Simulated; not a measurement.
# Ti2Ge2Sm2, r2SCAN0: a self-consistent calculation at fixed positions

Program: an electronic-structure code (development build), plane waves with its own PAW datasets. The cell is a known structure type with other elements put in, at an estimated volume. It was generated, and needn't be a real material.

## Input

Lengths are in Å, energies in eV and positions fractional. Keys for the starting density, mixing and convergence are left out.

```yaml
crystal:
  lattice:
    - [4.078578, 0.0, 0.0]
    - [0.0, 4.078578, 0.0]
    - [0.0, 0.0, 7.776092]
  atoms:
    - { symbol: Ti, position: [0.75, 0.25, 0.0], spin: 1.0 }
    - { symbol: Ti, position: [0.25, 0.75, 0.0], spin: 1.0 }
    - { symbol: Ge, position: [0.25, 0.25, 0.225] }
    - { symbol: Ge, position: [0.75, 0.75, 0.775] }
    - { symbol: Sm, position: [0.25, 0.25, 0.652], spin: 5.0 }
    - { symbol: Sm, position: [0.75, 0.75, 0.348], spin: 5.0 }
kpoints:
  mp_grid: { grid: [3, 3, 1], shift: [0, 0, 0] }
magnetization:
  spin_polarized: true
scf:
  occupations: { method: fermi_dirac }
hamiltonian:
  pseudopotentials: { kind: paw }
  xc: r2scan0
basis:
  ecutwfc: 500
```

## Result

The hybrid ran on the mesh above. Its free energy and density were then corrected to a 5×5×3 mesh, by adding the change that an r2SCAN run showed between the two meshes.

- Free energy: -30125.8861 eV per cell, -5020.9810 eV per atom (its zero depends on the PAW datasets)
- Valence electrons: 84
- Spin: collinear
- Total spin moment of the cell: about 14.8 μB

Electrons near each atom are the smooth valence density's integral over a sphere (radii in Å: Ti 1.40, Ge 1.40, Sm 1.40). The spheres may overlap, only waves up to 11 Å⁻¹ are summed, and the values aren't ionic charges. The spin moments are the program's own, from other spheres that don't overlap.

| Atom | Electrons | Spin moment, μB |
|---|---|---|
| Ti 1 | 10.86 | 0.71 |
| Ti 2 | 10.86 | 0.71 |
| Ge 3 | 13.23 | -0.11 |
| Ge 4 | 13.23 | -0.11 |
| Sm 5 | 13.59 | 5.24 |
| Sm 6 | 13.59 | 5.24 |

Long-wave Fourier components of the smooth valence density, as its integral over the cell times exp(-iG·r), in electrons:

| h k l | d, Å | Re | Im |
|---|---|---|---|
| 0 0 1 | 7.776 | 9.59 | 0.00 |
| 0 0 2 | 3.888 | -11.0 | 0.00 |
| 0 1 1 | 3.612 | -4.82 | 0.00 |
| 0 1 -1 | 3.612 | 4.82 | 0.00 |
| 1 0 1 | 3.612 | -4.81 | 0.00 |
| 1 0 -1 | 3.612 | 4.81 | 0.00 |
| 1 1 0 | 2.884 | -21.4 | 0.00 |
| 1 -1 0 | 2.884 | 21.4 | 0.00 |
| 0 1 2 | 2.814 | -20.9 | 0.00 |
| 0 1 -2 | 2.814 | 20.9 | 0.00 |
| 1 0 2 | 2.814 | -20.9 | 0.00 |
| 1 0 -2 | 2.814 | 20.9 | 0.00 |
| 1 1 1 | 2.704 | 19.2 | 0.00 |
| 1 1 -1 | 2.704 | 19.2 | 0.00 |

This state isn't known to be the ground state. A hybrid can settle in a wrong state on a partly filled d or f shell, so these values are doubtful.
